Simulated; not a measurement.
# Se8Mo6Sr, PBEsol: a self-consistent calculation at fixed positions

Program: an electronic-structure code (development build), plane waves with its own PAW datasets. The cell is a known structure type with other elements put in, at an estimated volume. It was generated, and needn't be a real material.

## Input

Lengths are in Å, energies in eV and positions fractional. Keys for the starting density, mixing and convergence are left out.

```yaml
crystal:
  lattice:
    - [6.89352956, 0.0, 0.0]
    - [0.12055038, 6.89247883, 0.0]
    - [0.12055038, 0.11845999, 6.89146033]
  atoms:
    - { symbol: Se, position: [0.379, 0.1308, 0.7357] }
    - { symbol: Se, position: [0.7357, 0.379, 0.1308] }
    - { symbol: Se, position: [0.1308, 0.7357, 0.379] }
    - { symbol: Se, position: [0.621, 0.8692, 0.2643] }
    - { symbol: Se, position: [0.2643, 0.621, 0.8692] }
    - { symbol: Se, position: [0.8692, 0.2643, 0.621] }
    - { symbol: Se, position: [0.241, 0.241, 0.241] }
    - { symbol: Se, position: [0.759, 0.759, 0.759] }
    - { symbol: Mo, position: [0.229, 0.4192, 0.5631] }
    - { symbol: Mo, position: [0.5631, 0.229, 0.4192] }
    - { symbol: Mo, position: [0.4192, 0.5631, 0.229] }
    - { symbol: Mo, position: [0.771, 0.5808, 0.4369] }
    - { symbol: Mo, position: [0.4369, 0.771, 0.5808] }
    - { symbol: Mo, position: [0.5808, 0.4369, 0.771] }
    - { symbol: Sr, position: [0.0, 0.0, 0.0] }
kpoints:
  mp_grid: { grid: [3, 3, 3], shift: [0.5, 0.5, 0.5] }
magnetization:
  spin_polarized: false
scf:
  occupations: { method: fermi_dirac }
  lower_state_search: "off"
hamiltonian:
  pseudopotentials: { kind: paw }
  xc: pbesol
basis:
  ecutwfc: 420
```

## Result

- Free energy: -76281.3796 eV per cell, -5085.4253 eV per atom (its zero depends on the PAW datasets)
- Energy extrapolated to zero smearing: -76281.2411 eV per cell
- Valence electrons: 222
- k-points at the start of the run: 6
- Spin: not polarised

Electrons near each atom are the smooth valence density's integral over a sphere (radii in Å: Se 1.40, Mo 1.40, Sr 1.40). The spheres may overlap, only waves up to 11 Å⁻¹ are summed, and the values aren't ionic charges.

| Atom | Electrons |
|---|---|
| Se 1 | 15.22 |
| Se 2 | 15.22 |
| Se 3 | 15.22 |
| Se 4 | 15.22 |
| Se 5 | 15.22 |
| Se 6 | 15.22 |
| Se 7 | 15.20 |
| Se 8 | 15.20 |
| Mo 9 | 12.78 |
| Mo 10 | 12.78 |
| Mo 11 | 12.78 |
| Mo 12 | 12.78 |
| Mo 13 | 12.78 |
| Mo 14 | 12.78 |
| Sr 15 | 8.01 |

Long-wave Fourier components of the smooth valence density, as its integral over the cell times exp(-iG·r), in electrons:

| h k l | d, Å | Re | Im |
|---|---|---|---|
| 1 0 0 | 6.891 | -35.1 | 0.00 |
| 0 0 1 | 6.891 | -35.1 | 0.00 |
| 0 1 0 | 6.891 | -35.1 | 0.00 |
| 0 1 1 | 4.915 | 5.85 | 0.00 |
| 1 0 1 | 4.915 | 5.85 | 0.00 |
| 1 1 0 | 4.915 | 5.85 | 0.00 |
| 0 1 -1 | 4.832 | 6.75 | 0.00 |
| 1 0 -1 | 4.832 | 6.75 | 0.00 |
| 1 -1 0 | 4.832 | 6.75 | 0.00 |
| 1 1 1 | 4.049 | 17.8 | 0.00 |
| 1 1 -1 | 3.956 | 14.5 | 0.00 |
| 1 -1 1 | 3.956 | 14.5 | 0.00 |
| 1 -1 -1 | 3.956 | 14.5 | 0.00 |
| 2 0 0 | 3.446 | -37.2 | 0.00 |

This state isn't known to be the ground state.
